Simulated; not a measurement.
# Sb8Sc2Li2, r2SCAN: a self-consistent calculation at fixed positions

Program: an electronic-structure code (development build), plane waves with its own PAW datasets. The cell is a known structure type with other elements put in, at an estimated volume. It was generated, and needn't be a real material.

## Input

Lengths are in Å, energies in eV and positions fractional. Keys for the starting density, mixing and convergence are left out.

```yaml
crystal:
  lattice:
    - [0.0, 6.155401, 0.0]
    - [6.155401, 0.0, 0.0]
    - [3.077701, 3.077701, -6.225723]
  atoms:
    - { symbol: Sb, position: [0.119, 0.3324, 0.914] }
    - { symbol: Sb, position: [0.8324, 0.967, 0.414] }
    - { symbol: Sb, position: [0.467, 0.7536, 0.914] }
    - { symbol: Sb, position: [0.2536, 0.619, 0.414] }
    - { symbol: Sb, position: [0.881, 0.6676, 0.086] }
    - { symbol: Sb, position: [0.1676, 0.033, 0.586] }
    - { symbol: Sb, position: [0.533, 0.2464, 0.086] }
    - { symbol: Sb, position: [0.7464, 0.381, 0.586] }
    - { symbol: Sc, position: [0.875, 0.625, 0.75] }
    - { symbol: Sc, position: [0.125, 0.375, 0.25] }
    - { symbol: Li, position: [0.375, 0.125, 0.75] }
    - { symbol: Li, position: [0.625, 0.875, 0.25] }
kpoints:
  mp_grid: { grid: [3, 3, 3], shift: [0.0, 0.0, 0.5] }
magnetization:
  spin_polarized: false
scf:
  occupations: { method: fermi_dirac }
  lower_state_search: "off"
hamiltonian:
  pseudopotentials: { kind: paw }
  xc: r2scan
basis:
  ecutwfc: 500
```

## Result

- Free energy: -56677.0357 eV per cell, -4723.0863 eV per atom (its zero depends on the PAW datasets)
- Energy extrapolated to zero smearing: -56676.9228 eV per cell
- Valence electrons: 148
- k-points at the start of the run: 6
- Spin: not polarised

Electrons near each atom are the smooth valence density's integral over a sphere (radii in Å: Sb 1.40, Sc 1.40, Li 1.40). The spheres may overlap, only waves up to 11 Å⁻¹ are summed, and the values aren't ionic charges.

| Atom | Electrons |
|---|---|
| Sb 1 | 13.32 |
| Sb 2 | 13.32 |
| Sb 3 | 13.32 |
| Sb 4 | 13.32 |
| Sb 5 | 13.32 |
| Sb 6 | 13.32 |
| Sb 7 | 13.32 |
| Sb 8 | 13.32 |
| Sc 9 | 10.45 |
| Sc 10 | 10.45 |
| Li 11 | 3.81 |
| Li 12 | 3.81 |

Long-wave Fourier components of the smooth valence density, as its integral over the cell times exp(-iG·r), in electrons:

| h k l | d, Å | Re | Im |
|---|---|---|---|
| 0 1 0 | 5.518 | -15.0 | 0.00 |
| 0 1 1 | 5.518 | -15.0 | 0.00 |
| 1 0 0 | 5.518 | 15.0 | 0.00 |
| 1 0 1 | 5.518 | -15.0 | 0.00 |
| 1 1 0 | 3.567 | -14.3 | 0.00 |
| 1 1 2 | 3.567 | 14.3 | 0.00 |
| 1 -1 1 | 3.567 | 14.3 | 0.00 |
| 1 -1 -1 | 3.567 | -14.3 | 0.00 |
| 0 1 -1 | 3.441 | -12.6 | 0.00 |
| 1 0 -1 | 3.441 | -12.6 | 0.00 |
| 0 1 2 | 3.441 | -12.6 | 0.00 |
| 1 0 2 | 3.441 | 12.6 | 0.00 |
| 0 0 2 | 3.113 | 17.3 | 0.00 |
| 0 2 1 | 3.078 | -35.8 | 0.00 |

This state isn't known to be the ground state.
